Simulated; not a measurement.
# Sn2Lu2Ag2, PBE: a self-consistent calculation at fixed positions

Program: an electronic-structure code (development build), plane waves with its own PAW datasets. The cell is strained, with displaced atoms. It was generated, and needn't be a real material.

## Input

Lengths are in Å, energies in eV and positions fractional. Keys for the starting density, mixing and convergence are left out.

```yaml
crystal:
  lattice:
    - [4.712659, 0.068487, 0.001583]
    - [-2.297019, 4.088494, 0.011913]
    - [0.002469, 0.022889, 7.406376]
  atoms:
    - { symbol: Sn, position: [0.25365, 0.640921, 0.294894] }
    - { symbol: Sn, position: [0.775238, 0.40693, 0.787462] }
    - { symbol: Lu, position: [0.016963, 0.962583, 0.990255] }
    - { symbol: Lu, position: [0.06569, 0.022528, 0.563017] }
    - { symbol: Ag, position: [0.334482, 0.687148, 0.729151] }
    - { symbol: Ag, position: [0.664015, 0.316878, 0.158632] }
kpoints:
  mp_grid: { grid: [4, 5, 3], shift: [0.0, 0.5, 0.5] }
magnetization:
  spin_polarized: false
scf:
  occupations: { method: fermi_dirac }
  lower_state_search: "off"
hamiltonian:
  pseudopotentials: { kind: paw }
  xc: pbe
basis:
  ecutwfc: 420
```

## Result

- Free energy: -56695.0530 eV per cell, -9449.1755 eV per atom (its zero depends on the PAW datasets)
- Energy extrapolated to zero smearing: -56695.0201 eV per cell
- Valence electrons: 116
- k-points at the start of the run: 31
- Spin: not polarised

Electrons near each atom are the smooth valence density's integral over a sphere (radii in Å: Sn 1.40, Lu 1.40, Ag 1.40). The spheres may overlap, only waves up to 11 Å⁻¹ are summed, and the values aren't ionic charges.

| Atom | Electrons |
|---|---|
| Sn 1 | 12.29 |
| Sn 2 | 12.62 |
| Lu 3 | 22.90 |
| Lu 4 | 22.86 |
| Ag 5 | 18.35 |
| Ag 6 | 18.17 |

Long-wave Fourier components of the smooth valence density, as the integral over the cell of the density times exp(-iG·r), in electrons:

| h k l | d, Å | Re | Im |
|---|---|---|---|
| 0 0 1 | 7.406 | 8.47 | 13.1 |
| 1 0 0 | 4.142 | 24.1 | -10.4 |
| 0 1 0 | 4.121 | 12.1 | 4.29 |
| 1 -1 0 | 4.040 | 5.53 | -13.2 |
| 0 0 2 | 3.703 | -4.15 | -18.6 |
| 1 0 1 | 3.621 | 7.45 | 26.6 |
| 0 1 1 | 3.611 | -12.6 | 0.76 |
| 1 0 -1 | 3.610 | -7.06 | 9.46 |
| 0 1 -1 | 3.592 | 9.51 | -11.0 |
| 1 -1 -1 | 3.551 | 4.20 | -19.8 |
| 1 -1 1 | 3.543 | -7.71 | -5.56 |
| 1 0 2 | 2.766 | 36.6 | -1.98 |
| 0 1 2 | 2.763 | 32.6 | -14.6 |
| 1 0 -2 | 2.756 | 31.0 | 0.20 |

This state isn't known to be the ground state.
